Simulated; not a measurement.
# BaAlGeH, PBE: a self-consistent calculation at fixed positions

Program: an electronic-structure code (development build), plane waves with its own PAW datasets. The cell is strained, with displaced atoms. It was generated, and needn't be a real material.

## Input

Lengths are in Å, energies in eV and positions fractional. Keys for the starting density, mixing and convergence are left out.

```yaml
crystal:
  lattice:
    - [2.181174, 3.927331, -0.041563]
    - [-2.161157, 3.915774, -0.007257]
    - [-0.041184, -0.033838, 5.160323]
  atoms:
    - { symbol: Ba, position: [0.992353, 0.994557, 0.005133] }
    - { symbol: Al, position: [0.67354, 0.66508, 0.538861] }
    - { symbol: Ge, position: [0.333608, 0.332597, 0.457578] }
    - { symbol: H, position: [0.671459, 0.656941, 0.872793] }
kpoints:
  mp_grid: { grid: [5, 5, 4], shift: [0.5, 0.0, 0.0] }
magnetization:
  spin_polarized: false
scf:
  occupations: { method: fermi_dirac, width: 0.0138 }
  lower_state_search: "off"
hamiltonian:
  pseudopotentials: { kind: paw }
  xc: pbe
basis:
  ecutwfc: 420
```

## Result

- Free energy: -10799.9953 eV per cell, -2699.9988 eV per atom (its zero depends on the PAW datasets)
- Energy extrapolated to zero smearing: -10799.9953 eV per cell
- Valence electrons: 28
- k-points at the start of the run: 51
- Spin: not polarised

Electrons near each atom are the smooth valence density's integral over a sphere (radii in Å: Ba 1.40, Al 1.40, Ge 1.40, H 0.66). The spheres may overlap, only waves up to 11 Å⁻¹ are summed, and the values aren't ionic charges.

| Atom | Electrons |
|---|---|
| Ba 1 | 7.38 |
| Al 2 | 2.14 |
| Ge 3 | 12.97 |
| H 4 | 0.68 |

Long-wave Fourier components of the smooth valence density, as its integral over the cell times exp(-iG·r), in electrons:

| h k l | d, Å | Re | Im |
|---|---|---|---|
| 0 0 1 | 5.160 | -6.15 | -2.35 |
| 1 1 0 | 3.921 | -1.57 | 8.39 |
| 1 0 0 | 3.807 | -1.52 | -7.64 |
| 0 1 0 | 3.791 | -1.59 | -7.80 |
| 1 1 -1 | 3.141 | 5.66 | -8.86 |
| 1 1 1 | 3.103 | 11.3 | -7.10 |
| 1 0 -1 | 3.093 | 11.3 | 7.54 |
| 0 1 1 | 3.066 | 5.38 | 9.14 |
| 0 1 -1 | 3.044 | 10.9 | 7.52 |
| 1 0 1 | 3.034 | 5.34 | 9.19 |
| 0 0 2 | 2.580 | 10.1 | 4.89 |
| 2 1 0 | 2.245 | 10.1 | 0.22 |
| 1 2 0 | 2.235 | 9.99 | 0.29 |
| 1 -1 0 | 2.171 | 9.59 | -0.08 |

This state isn't known to be the ground state.
